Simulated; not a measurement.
# Pd2SnEr, a composed functional +U: a self-consistent calculation at fixed positions

Program: an electronic-structure code (development build), plane waves with its own PAW datasets. The cell is a known structure type with other elements put in, then strained and with its atoms displaced. It was generated, and needn't be a real material.

## Input

Lengths are in Å, energies in eV and positions fractional. Keys for the starting density, mixing and convergence are left out.

```yaml
crystal:
  lattice:
    - [-0.000868, 3.200161, 3.244626]
    - [3.241423, -0.023024, 3.266782]
    - [3.166921, 3.147815, 0.051478]
  atoms:
    - { symbol: Pd, position: [0.212346, 0.263399, 0.275542] }
    - { symbol: Pd, position: [0.809012, 0.727741, 0.746718] }
    - { symbol: Sn, position: [0.996106, 0.998881, 0.034308] }
    - { symbol: Er, position: [0.502946, 0.512727, 0.502583] }
kpoints:
  mp_grid: { grid: [5, 5, 5], shift: [0.0, 0.0, 0.0] }
magnetization:
  spin_polarized: false
scf:
  occupations: { method: gaussian, width: 0.0445 }
hamiltonian:
  pseudopotentials: { kind: paw }
  xc: { exchange: { rpbe: 0.8, rpw86: 0.2 }, correlation: lyp }
  hubbard:
    projectors: all-electron-ortho-atomic
    sites: [{ species: Er, l: f, u_eff: 5.79 }]
basis:
  ecutwfc: 420
```

## Result

- Free energy: -32105.2514 eV per cell, -8026.3129 eV per atom (its zero depends on the PAW datasets)
- Energy extrapolated to zero smearing: -32105.2501 eV per cell
- Valence electrons: 72
- k-points at the start of the run: 63
- Spin: not polarised

Electrons near each atom are the smooth valence density's integral over a sphere (radii in Å: Pd 1.40, Sn 1.40, Er 1.40). The spheres may overlap, only waves up to 11 Å⁻¹ are summed, and the values aren't ionic charges.

| Atom | Electrons |
|---|---|
| Pd 1 | 17.61 |
| Pd 2 | 17.63 |
| Sn 3 | 12.58 |
| Er 4 | 20.50 |

Eigenvalues of the Hubbard occupation matrices (for one spin):

- Er 4 4f: 0.00 0.98 0.98 0.99 0.99 0.99 0.99

Long-wave Fourier components of the smooth valence density, as the integral over the cell of the density times exp(-iG·r), in electrons:

| h k l | d, Å | Re | Im |
|---|---|---|---|
| 0 1 0 | 3.748 | -9.95 | 1.31 |
| 1 0 0 | 3.715 | 1.12 | 0.00 |
| 1 1 1 | 3.712 | -9.71 | 0.44 |
| 0 0 1 | 3.634 | -9.54 | -1.59 |
| 1 1 0 | 3.229 | -0.28 | -0.28 |
| 0 1 1 | 3.203 | -0.40 | -2.25 |
| 1 0 1 | 3.185 | -0.04 | 1.10 |
| 1 2 1 | 2.301 | 35.7 | -4.86 |
| 1 -1 0 | 2.286 | 34.2 | -0.71 |
| 2 1 1 | 2.278 | 33.8 | -5.40 |
| 0 1 -1 | 2.257 | 35.1 | 2.30 |
| 1 0 -1 | 2.248 | 33.7 | 1.45 |
| 1 1 2 | 2.232 | 34.0 | -6.91 |
| 2 2 1 | 1.957 | -0.74 | 0.75 |

This state isn't known to be the ground state. Spin polarisation was switched off, and a magnetic state may lie much lower.
